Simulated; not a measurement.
# TiS2Nb, PBE0: a self-consistent calculation at fixed positions

Program: an electronic-structure code (development build), plane waves with its own PAW datasets. The cell is a known structure type with other elements put in, then strained and with its atoms displaced. It was generated, and needn't be a real material.

## Input

Lengths are in Å, energies in eV and positions fractional. Keys for the starting density, mixing and convergence are left out.

```yaml
crystal:
  lattice:
    - [1.802688, 3.081492, -0.071374]
    - [-1.582937, 2.954618, -0.104896]
    - [0.059967, -0.182059, 6.520706]
  atoms:
    - { symbol: Ti, position: [0.086191, 0.93228, 0.974067], spin: 1.0 }
    - { symbol: S, position: [0.351333, 0.2657, 0.243129] }
    - { symbol: S, position: [0.70928, 0.661005, 0.715508] }
    - { symbol: Nb, position: [0.04936, 0.95151, 0.478195], spin: -1.0 }
kpoints:
  mp_grid: { grid: [6, 6, 3], shift: [0, 0, 0] }
magnetization:
  spin_polarized: true
scf:
  occupations: { method: fermi_dirac, width: 0.0209 }
hamiltonian:
  pseudopotentials: { kind: paw }
  xc: pbe0
basis:
  ecutwfc: 420
```

## Result

- Free energy: -8862.9139 eV per cell, -2215.7285 eV per atom (its zero depends on the PAW datasets)
- Energy extrapolated to zero smearing: -8862.9139 eV per cell
- Valence electrons: 37
- k-points at the start of the run: 56
- Spin: collinear
- Total spin moment of the cell: about 1.7 μB

Electrons near each atom are the smooth valence density's integral over a sphere (radii in Å: Ti 1.40, S 1.32, Nb 1.40). The spheres may overlap, only waves up to 11 Å⁻¹ are summed, and the values aren't ionic charges. The spin moments are the program's own, from other spheres that don't overlap.

| Atom | Electrons | Spin moment, μB |
|---|---|---|
| Ti 1 | 10.85 | 1.32 |
| S 2 | 5.66 | -0.02 |
| S 3 | 5.65 | -0.02 |
| Nb 4 | 11.46 | -0.10 |

Long-wave Fourier components of the smooth valence density, as its integral over the cell times exp(-iG·r), in electrons:

| h k l | d, Å | Re | Im |
|---|---|---|---|
| 0 0 1 | 6.511 | -1.45 | 0.08 |
| 0 0 2 | 3.256 | 8.69 | 2.96 |
| 1 0 0 | 3.044 | 10.6 | -5.49 |
| 1 1 0 | 3.008 | 10.3 | -1.05 |
| 0 1 0 | 2.856 | 11.0 | 4.47 |
| 1 1 -1 | 2.793 | -2.42 | -0.79 |
| 1 0 -1 | 2.768 | 3.69 | -3.11 |
| 1 0 1 | 2.748 | -3.50 | -1.26 |
| 1 1 1 | 2.672 | 3.88 | 0.07 |
| 0 1 -1 | 2.661 | 4.63 | 1.14 |
| 0 1 1 | 2.572 | -2.93 | -0.02 |
| 1 1 -2 | 2.276 | 11.8 | -4.23 |
| 1 0 -2 | 2.234 | 7.98 | -7.03 |
| 1 0 2 | 2.213 | 11.2 | -1.27 |

This state isn't known to be the ground state. A hybrid can settle in a wrong state on a partly filled d or f shell, so these values are doubtful.
